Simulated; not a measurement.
# InH, a composed functional: a self-consistent calculation at fixed positions

Program: an electronic-structure code (development build), plane waves with its own PAW datasets. The cell is a known structure type with other elements put in, then strained and with its atoms displaced. It was generated, and needn't be a real material.

## Input

Lengths are in Å, energies in eV and positions fractional. Keys for the starting density, mixing and convergence are left out.

```yaml
crystal:
  lattice:
    - [-0.013857, 2.655616, 2.647398]
    - [2.625841, -0.008599, 2.64214]
    - [2.61762, 2.642137, -0.000378]
  atoms:
    - { symbol: In, position: [0.947268, 0.007805, 0.984202] }
    - { symbol: H, position: [0.486977, 0.556165, 0.511822] }
kpoints:
  mp_grid: { grid: [6, 6, 6], shift: [0.5, 0.5, 0.0] }
magnetization:
  spin_polarized: false
scf:
  occupations: { method: methfessel_paxton, width: 0.0229 }
  lower_state_search: "off"
hamiltonian:
  pseudopotentials: { kind: paw }
  xc: { exchange: r2scan, correlation: pbe }
basis:
  ecutwfc: 500
```

## Result

- Free energy: -5626.2988 eV per cell, -2813.1494 eV per atom (its zero depends on the PAW datasets)
- Energy extrapolated to zero smearing: -5626.2988 eV per cell
- Valence electrons: 14
- k-points at the start of the run: 108
- Spin: not polarised

Electrons near each atom are the smooth valence density's integral over a sphere (radii in Å: In 1.40, H 0.66). The spheres may overlap, only waves up to 11 Å⁻¹ are summed, and the values aren't ionic charges.

| Atom | Electrons |
|---|---|
| In 1 | 11.23 |
| H 2 | 0.54 |

Long-wave Fourier components of the smooth valence density, as its integral over the cell times exp(-iG·r), in electrons:

| h k l | d, Å | Re | Im |
|---|---|---|---|
| 1 0 0 | 3.063 | 6.54 | 2.44 |
| 0 1 0 | 3.055 | 6.97 | -0.13 |
| 0 0 1 | 3.043 | 6.87 | 0.80 |
| 1 1 1 | 3.042 | 6.40 | 3.06 |
| 1 0 1 | 2.653 | 6.77 | 2.80 |
| 1 1 0 | 2.645 | 7.04 | 1.67 |
| 0 1 1 | 2.629 | 7.23 | 0.05 |
| 1 -1 0 | 1.875 | 4.36 | 1.76 |
| 2 1 1 | 1.875 | 3.62 | 2.75 |
| 0 1 -1 | 1.871 | 4.62 | -0.74 |
| 1 0 -1 | 1.866 | 4.54 | 1.04 |
| 1 2 1 | 1.863 | 4.32 | 1.18 |
| 1 1 2 | 1.859 | 4.11 | 1.84 |
| 2 0 1 | 1.603 | 2.16 | 2.27 |

This state isn't known to be the ground state.
